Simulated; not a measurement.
# GeCs2F6, PBE: a self-consistent calculation at fixed positions

Program: an electronic-structure code (development build), plane waves with its own PAW datasets. The cell is a slab in vacuum. It was generated, and needn't be a real material.

## Input

Lengths are in Å, energies in eV and positions fractional. Keys for the starting density, mixing and convergence are left out.

```yaml
crystal:
  lattice:
    - [6.383701, 0.0, 0.0]
    - [0.005262, 6.42847, 0.0]
    - [0.0, 0.0, 14.879587]
  atoms:
    - { symbol: Ge, position: [0.638003, 0.423638, 0.245342] }
    - { symbol: Cs, position: [0.102206, 0.385165, 0.084385] }
    - { symbol: Cs, position: [0.606498, 0.926384, 0.08383] }
    - { symbol: F, position: [0.452112, 0.585605, 0.244566] }
    - { symbol: F, position: [0.134387, 0.882804, 0.057628] }
    - { symbol: F, position: [0.841728, 0.222118, 0.231725] }
    - { symbol: F, position: [0.607771, 0.387479, 0.126619] }
    - { symbol: F, position: [0.823487, 0.603161, 0.249758] }
    - { symbol: F, position: [0.446784, 0.23583, 0.24082] }
kpoints:
  mp_grid: { grid: [3, 3, 1], shift: [0.0, 0.0, 0.0] }
magnetization:
  spin_polarized: false
scf:
  occupations: { method: fermi_dirac }
  lower_state_search: "off"
hamiltonian:
  pseudopotentials: { kind: paw }
  xc: pbe
basis:
  ecutwfc: 420
```

## Result

- Free energy: -20490.4876 eV per cell, -2276.7208 eV per atom (its zero depends on the PAW datasets)
- Energy extrapolated to zero smearing: -20490.4876 eV per cell
- Valence electrons: 74
- k-points at the start of the run: 5
- Spin: not polarised

Electrons near each atom are the smooth valence density's integral over a sphere (radii in Å: Ge 1.40, Cs 1.40, F 0.96). The spheres may overlap, only waves up to 11 Å⁻¹ are summed, and the values aren't ionic charges.

| Atom | Electrons |
|---|---|
| Ge 1 | 16.45 |
| Cs 2 | 6.68 |
| Cs 3 | 6.67 |
| F 4 | 6.89 |
| F 5 | 6.62 |
| F 6 | 6.70 |
| F 7 | 6.78 |
| F 8 | 6.80 |
| F 9 | 6.78 |

Long-wave Fourier components of the smooth valence density, as its integral over the cell times exp(-iG·r), in electrons:

| h k l | d, Å | Re | Im |
|---|---|---|---|
| 0 0 1 | 14.880 | 27.9 | -57.5 |
| 0 0 2 | 7.440 | -27.5 | -27.7 |
| 0 1 0 | 6.428 | -19.0 | -12.6 |
| 1 0 0 | 6.384 | -14.4 | 15.8 |
| 0 1 1 | 5.901 | -11.8 | 20.2 |
| 0 1 -1 | 5.901 | 15.1 | -22.3 |
| 1 0 1 | 5.867 | 18.0 | 14.8 |
| 1 0 -1 | 5.867 | -17.3 | -16.8 |
| 0 0 3 | 4.960 | -6.77 | 15.0 |
| 0 1 2 | 4.864 | 18.7 | 15.4 |
| 0 1 -2 | 4.864 | 28.0 | 11.9 |
| 1 0 2 | 4.845 | 19.1 | -16.6 |
| 1 0 -2 | 4.845 | 14.4 | -22.3 |
| 1 1 0 | 4.532 | 16.6 | -5.03 |

This state isn't known to be the ground state.
